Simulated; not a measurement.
# Al2Ge4Ce3, a composed functional: a self-consistent calculation at fixed positions

Program: an electronic-structure code (development build), plane waves with its own PAW datasets. The cell is a crystal's, with a point defect. It was generated, and needn't be a real material.

## Input

Lengths are in Å, energies in eV and positions fractional. Keys for the starting density, mixing and convergence are left out.

```yaml
crystal:
  lattice:
    - [0.021534, 5.799746, 0.003209]
    - [5.131288, -2.880691, 0.00249]
    - [1.999832, 0.00324, -7.678711]
  atoms:
    - { symbol: Al, position: [0.182188, 0.009112, 0.242942] }
    - { symbol: Al, position: [0.84399, 0.995574, 0.74577] }
    - { symbol: Ge, position: [0.258761, 0.274112, 0.500913] }
    - { symbol: Ge, position: [0.996062, 0.704213, 0.992652] }
    - { symbol: Ge, position: [0.717991, 0.706196, 0.497612] }
    - { symbol: Ge, position: [0.024483, 0.286383, 0.002263] }
    - { symbol: Ce, position: [0.49355, 0.714275, 0.143932] }
    - { symbol: Ce, position: [0.516682, 0.287603, 0.857731] }
    - { symbol: Ce, position: [0.224108, 0.700998, 0.648621] }
kpoints:
  mp_grid: { grid: [4, 4, 3], shift: [0.5, 0.0, 0.0] }
magnetization:
  spin_polarized: false
scf:
  occupations: { method: fermi_dirac }
  lower_state_search: "off"
hamiltonian:
  pseudopotentials: { kind: paw }
  xc:
    exchange: { pbe: { weight: 1.0, kappa: 1.154, mu: 0.2738 } }
    correlation: pbe
basis:
  ecutwfc: 420
```

## Result

- Free energy: -38317.4234 eV per cell, -4257.4915 eV per atom (its zero depends on the PAW datasets)
- Energy extrapolated to zero smearing: -38317.1085 eV per cell
- Valence electrons: 98
- k-points at the start of the run: 24
- Spin: not polarised

Electrons near each atom are the smooth valence density's integral over a sphere (radii in Å: Al 1.40, Ge 1.40, Ce 1.40). The spheres may overlap, only waves up to 11 Å⁻¹ are summed, and the values aren't ionic charges.

| Atom | Electrons |
|---|---|
| Al 1 | 1.91 |
| Al 2 | 1.98 |
| Ge 3 | 12.96 |
| Ge 4 | 13.04 |
| Ge 5 | 12.93 |
| Ge 6 | 13.05 |
| Ce 7 | 9.36 |
| Ce 8 | 9.41 |
| Ce 9 | 9.38 |

Long-wave Fourier components of the smooth valence density, as its integral over the cell times exp(-iG·r), in electrons:

| h k l | d, Å | Re | Im |
|---|---|---|---|
| 0 0 1 | 7.680 | 6.61 | 8.40 |
| 1 0 0 | 5.027 | 7.43 | -9.43 |
| 1 -1 0 | 4.995 | 16.1 | 1.65 |
| 0 1 0 | 4.977 | -14.1 | 7.21 |
| 0 1 1 | 4.758 | 3.50 | -6.42 |
| 1 0 1 | 4.473 | 18.9 | 4.91 |
| 1 -1 -1 | 4.454 | -30.0 | 5.52 |
| 1 0 -1 | 3.983 | 13.2 | 1.37 |
| 1 -1 1 | 3.963 | -12.4 | -6.21 |
| 0 0 2 | 3.840 | 36.9 | -5.24 |
| 0 1 -1 | 3.767 | -5.70 | -1.75 |
| 0 1 2 | 3.494 | 4.00 | -1.00 |
| 1 0 2 | 3.256 | 12.8 | -0.27 |
| 1 -1 -2 | 3.250 | 5.54 | -4.12 |

This state isn't known to be the ground state.
